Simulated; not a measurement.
# Ba2Er2F12, LDA: a self-consistent calculation at fixed positions

Program: an electronic-structure code (development build), plane waves with its own PAW datasets. The cell is a known structure type with other elements put in, at an estimated volume. It was generated, and needn't be a real material.

## Input

Lengths are in Å, energies in eV and positions fractional. Keys for the starting density, mixing and convergence are left out.

```yaml
crystal:
  lattice:
    - [3.95601, 5.849291, 0.0]
    - [3.95601, -5.849291, 0.0]
    - [0.0, 0.0, -5.676754]
  atoms:
    - { symbol: Ba, position: [0.25, 0.75, 0.5584] }
    - { symbol: Ba, position: [0.75, 0.25, 0.4416] }
    - { symbol: Er, position: [0.25, 0.25, 0.0] }
    - { symbol: Er, position: [0.75, 0.75, 0.0] }
    - { symbol: F, position: [0.43, 0.57, 0.847] }
    - { symbol: F, position: [0.07, 0.93, 0.847] }
    - { symbol: F, position: [0.57, 0.43, 0.153] }
    - { symbol: F, position: [0.93, 0.07, 0.153] }
    - { symbol: F, position: [0.677, 0.927, 0.753] }
    - { symbol: F, position: [0.823, 0.573, 0.753] }
    - { symbol: F, position: [0.927, 0.677, 0.247] }
    - { symbol: F, position: [0.573, 0.823, 0.247] }
    - { symbol: F, position: [0.323, 0.073, 0.247] }
    - { symbol: F, position: [0.177, 0.427, 0.247] }
    - { symbol: F, position: [0.073, 0.323, 0.753] }
    - { symbol: F, position: [0.427, 0.177, 0.753] }
kpoints:
  mp_grid: { grid: [3, 3, 3], shift: [0.0, 0.0, 0.0] }
magnetization:
  spin_polarized: false
scf:
  occupations: { method: fermi_dirac }
  lower_state_search: "off"
hamiltonian:
  pseudopotentials: { kind: paw }
  xc: lda
basis:
  ecutwfc: 420
```

## Result

- Free energy: -44827.3696 eV per cell, -2801.7106 eV per atom (its zero depends on the PAW datasets)
- Energy extrapolated to zero smearing: -44826.6212 eV per cell
- Valence electrons: 148
- k-points at the start of the run: 8
- Spin: not polarised

Electrons near each atom are the smooth valence density's integral over a sphere (radii in Å: Ba 1.40, Er 1.40, F 0.96). The spheres may overlap, only waves up to 11 Å⁻¹ are summed, and the values aren't ionic charges.

| Atom | Electrons |
|---|---|
| Ba 1 | 7.28 |
| Ba 2 | 7.28 |
| Er 3 | 20.26 |
| Er 4 | 20.26 |
| F 5 | 6.66 |
| F 6 | 6.66 |
| F 7 | 6.66 |
| F 8 | 6.66 |
| F 9 | 6.65 |
| F 10 | 6.65 |
| F 11 | 6.65 |
| F 12 | 6.65 |
| F 13 | 6.65 |
| F 14 | 6.65 |
| F 15 | 6.65 |
| F 16 | 6.65 |

Long-wave Fourier components of the smooth valence density, as its integral over the cell times exp(-iG·r), in electrons:

| h k l | d, Å | Re | Im |
|---|---|---|---|
| 1 -1 0 | 5.849 | 40.8 | 0.00 |
| 0 0 1 | 5.677 | 40.9 | 0.00 |
| 1 0 1 | 4.291 | 1.34 | 0.00 |
| 1 0 -1 | 4.291 | -1.34 | 0.00 |
| 0 1 1 | 4.291 | -1.34 | 0.00 |
| 0 1 -1 | 4.291 | 1.34 | 0.00 |
| 1 -1 1 | 4.074 | 52.4 | 0.00 |
| 1 -1 -1 | 4.074 | 52.4 | 0.00 |
| 1 1 0 | 3.956 | -37.5 | 0.00 |
| 2 0 0 | 3.277 | -23.6 | 0.00 |
| 0 2 0 | 3.277 | -23.6 | 0.00 |
| 1 1 1 | 3.246 | -25.1 | 0.00 |
| 1 1 -1 | 3.246 | -25.1 | 0.00 |
| 2 -1 1 | 2.978 | 5.00 | 0.00 |

This state isn't known to be the ground state.
